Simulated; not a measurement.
# Be2Li2P2, PBE: a self-consistent calculation at fixed positions

Program: an electronic-structure code (development build), plane waves with its own PAW datasets. The cell is strained, with displaced atoms. It was generated, and needn't be a real material.

## Input

Lengths are in Å, energies in eV and positions fractional. Keys for the starting density, mixing and convergence are left out.

```yaml
crystal:
  lattice:
    - [3.677468, 0.054141, 0.056955]
    - [0.054141, 3.710075, 0.029601]
    - [0.094982, 0.049365, 6.21755]
  atoms:
    - { symbol: Be, position: [0.970596, 0.992193, 0.968127] }
    - { symbol: Be, position: [0.473365, 0.440474, 0.03276] }
    - { symbol: Li, position: [0.52073, 0.956943, 0.647795] }
    - { symbol: Li, position: [0.982804, 0.571811, 0.304097] }
    - { symbol: P, position: [0.40247, 0.974068, 0.202281] }
    - { symbol: P, position: [0.996952, 0.51505, 0.761967] }
kpoints:
  mp_grid: { grid: [5, 5, 3], shift: [0.5, 0.0, 0.0] }
magnetization:
  spin_polarized: false
scf:
  occupations: { method: gaussian, width: 0.013 }
  lower_state_search: "off"
hamiltonian:
  pseudopotentials: { kind: paw }
  xc: pbe
basis:
  ecutwfc: 420
```

## Result

- Free energy: -2108.9343 eV per cell, -351.4891 eV per atom (its zero depends on the PAW datasets)
- Energy extrapolated to zero smearing: -2108.9343 eV per cell
- Valence electrons: 20
- k-points at the start of the run: 38
- Spin: not polarised

Electrons near each atom are the smooth valence density's integral over a sphere (radii in Å: Be 1.31, Li 1.40, P 1.39). The spheres may overlap, only waves up to 11 Å⁻¹ are summed, and the values aren't ionic charges.

| Atom | Electrons |
|---|---|
| Be 1 | 2.07 |
| Be 2 | 2.09 |
| Li 3 | 2.69 |
| Li 4 | 2.88 |
| P 5 | 4.78 |
| P 6 | 4.57 |

Long-wave Fourier components of the smooth valence density, as the integral over the cell of the density times exp(-iG·r), in electrons:

| h k l | d, Å | Re | Im |
|---|---|---|---|
| 0 0 1 | 6.215 | 2.03 | -0.17 |
| 0 1 0 | 3.709 | 0.18 | 1.90 |
| 1 0 0 | 3.675 | 0.48 | -1.00 |
| 1 0 1 | 3.206 | -1.14 | 0.14 |
| 0 1 1 | 3.206 | 0.44 | -1.43 |
| 0 1 -1 | 3.163 | -0.47 | 0.04 |
| 1 0 -1 | 3.122 | 1.42 | -1.10 |
| 0 0 2 | 3.107 | -4.52 | -1.45 |
| 1 1 0 | 2.649 | -4.89 | -0.19 |
| 1 -1 0 | 2.573 | -4.58 | -0.98 |
| 1 1 1 | 2.466 | 1.66 | -0.18 |
| 1 0 2 | 2.409 | -1.34 | 3.60 |
| 1 1 -1 | 2.409 | 1.60 | 0.11 |
| 0 1 2 | 2.400 | 0.83 | -3.94 |

This state isn't known to be the ground state.
